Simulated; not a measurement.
# Sn2Cd2P4, PBE: a self-consistent calculation at fixed positions

Program: an electronic-structure code (development build), plane waves with its own PAW datasets. The cell is a known structure type with other elements put in, then strained and with its atoms displaced. It was generated, and needn't be a real material.

## Input

Lengths are in Å, energies in eV and positions fractional. Keys for the starting density, mixing and convergence are left out.

```yaml
crystal:
  lattice:
    - [0.015659, 5.807455, 0.02642]
    - [5.909694, 0.015659, 0.048855]
    - [2.916848, 2.886774, -5.528756]
  atoms:
    - { symbol: Sn, position: [0.49835, 0.500928, 0.999156] }
    - { symbol: Sn, position: [0.251034, 0.749678, 0.49778] }
    - { symbol: Cd, position: [0.99373, 0.992755, 0.001645] }
    - { symbol: Cd, position: [0.751774, 0.25271, 0.49493] }
    - { symbol: P, position: [0.380776, 0.412631, 0.747813] }
    - { symbol: P, position: [0.590197, 0.119201, 0.257821] }
    - { symbol: P, position: [0.876663, 0.838801, 0.75068] }
    - { symbol: P, position: [0.160439, 0.630391, 0.249112] }
kpoints:
  mp_grid: { grid: [4, 4, 3], shift: [0.0, 0.5, 0.0] }
magnetization:
  spin_polarized: false
scf:
  occupations: { method: fermi_dirac }
  lower_state_search: "off"
hamiltonian:
  pseudopotentials: { kind: paw }
  xc: pbe
basis:
  ecutwfc: 420
```

## Result

- Free energy: -31579.8427 eV per cell, -3947.4803 eV per atom (its zero depends on the PAW datasets)
- Energy extrapolated to zero smearing: -31579.8427 eV per cell
- Valence electrons: 88
- k-points at the start of the run: 24
- Spin: not polarised

Electrons near each atom are the smooth valence density's integral over a sphere (radii in Å: Sn 1.40, Cd 1.40, P 1.39). The spheres may overlap, only waves up to 11 Å⁻¹ are summed, and the values aren't ionic charges.

| Atom | Electrons |
|---|---|
| Sn 1 | 12.60 |
| Sn 2 | 12.65 |
| Cd 3 | 18.78 |
| Cd 4 | 18.78 |
| P 5 | 4.73 |
| P 6 | 4.70 |
| P 7 | 4.72 |
| P 8 | 4.75 |

Long-wave Fourier components of the smooth valence density, as the integral over the cell of the density times exp(-iG·r), in electrons:

| h k l | d, Å | Re | Im |
|---|---|---|---|
| 0 0 1 | 5.566 | -0.19 | -0.82 |
| 0 1 0 | 5.255 | 4.63 | -3.74 |
| 0 1 1 | 5.184 | 4.78 | 5.39 |
| 1 0 0 | 5.168 | 4.88 | 5.47 |
| 1 0 1 | 5.130 | 5.26 | -4.66 |
| 1 1 1 | 4.153 | -0.03 | 1.14 |
| 1 -1 0 | 4.131 | -0.04 | -0.03 |
| 1 1 0 | 3.357 | 46.6 | 9.66 |
| 1 -1 1 | 3.325 | 46.4 | 9.34 |
| 1 -1 -1 | 3.309 | 46.1 | -9.11 |
| 1 1 2 | 3.300 | 45.7 | -6.90 |
| 0 1 -1 | 3.166 | 6.56 | 7.20 |
| 1 0 -1 | 3.139 | 5.82 | -5.44 |
| 0 1 2 | 3.119 | 6.52 | -5.70 |

This state isn't known to be the ground state.
